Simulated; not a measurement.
# Si2Ti5B, PBE: a self-consistent calculation at fixed positions

Program: an electronic-structure code (development build), plane waves with its own PAW datasets. The cell is a crystal's, with a point defect. It was generated, and needn't be a real material.

## Input

Lengths are in Å, energies in eV and positions fractional. Keys for the starting density, mixing and convergence are left out.

```yaml
crystal:
  lattice:
    - [3.438143, 5.782534, 0.107443]
    - [-3.338907, 5.72524, 0.053096]
    - [0.02667, 0.045485, 3.312194]
  atoms:
    - { symbol: Si, position: [0.333079, 0.301772, 0.486668] }
    - { symbol: Si, position: [0.71685, 0.655824, 0.549161] }
    - { symbol: Ti, position: [0.437265, 0.986433, 0.014204] }
    - { symbol: Ti, position: [0.99441, 0.601958, 0.017005] }
    - { symbol: Ti, position: [0.220489, 0.781074, 0.542351] }
    - { symbol: Ti, position: [0.730219, 0.013089, 0.439194] }
    - { symbol: Ti, position: [0.97991, 0.24216, 0.44266] }
    - { symbol: B, position: [0.006121, 0.981106, 0.910105] }
kpoints:
  mp_grid: { grid: [3, 3, 5], shift: [0.5, 0.5, 0.5] }
magnetization:
  spin_polarized: false
scf:
  occupations: { method: fermi_dirac }
  lower_state_search: "off"
hamiltonian:
  pseudopotentials: { kind: paw }
  xc: pbe
basis:
  ecutwfc: 420
```

## Result

- Free energy: -13925.9504 eV per cell, -1740.7438 eV per atom (its zero depends on the PAW datasets)
- Energy extrapolated to zero smearing: -13925.8067 eV per cell
- Valence electrons: 71
- k-points at the start of the run: 23
- Spin: not polarised

Electrons near each atom are the smooth valence density's integral over a sphere (radii in Å: Si 1.40, Ti 1.40, B 1.15). The spheres may overlap, only waves up to 11 Å⁻¹ are summed, and the values aren't ionic charges.

| Atom | Electrons |
|---|---|
| Si 1 | 3.59 |
| Si 2 | 3.77 |
| Ti 3 | 11.15 |
| Ti 4 | 11.18 |
| Ti 5 | 11.24 |
| Ti 6 | 11.24 |
| Ti 7 | 11.07 |
| B 8 | 3.12 |

Long-wave Fourier components of the smooth valence density, as its integral over the cell times exp(-iG·r), in electrons:

| h k l | d, Å | Re | Im |
|---|---|---|---|
| 1 0 0 | 5.881 | 12.1 | -1.94 |
| 0 1 0 | 5.796 | 14.7 | 5.98 |
| 1 1 0 | 5.752 | -7.46 | 1.49 |
| 1 -1 0 | 3.388 | -18.8 | 4.00 |
| 2 1 0 | 3.361 | -1.27 | -6.87 |
| 1 2 0 | 3.313 | -5.60 | 2.79 |
| 0 0 1 | 3.311 | -7.97 | -3.89 |
| 2 0 0 | 2.941 | 5.63 | 3.28 |
| 1 0 1 | 2.920 | -0.59 | -4.33 |
| 1 1 1 | 2.904 | -16.6 | 4.22 |
| 0 2 0 | 2.898 | 2.77 | -4.69 |
| 2 2 0 | 2.876 | 1.32 | -3.77 |
| 0 1 1 | 2.875 | -9.39 | 3.65 |
| 0 1 -1 | 2.874 | -0.54 | 7.15 |

This state isn't known to be the ground state.
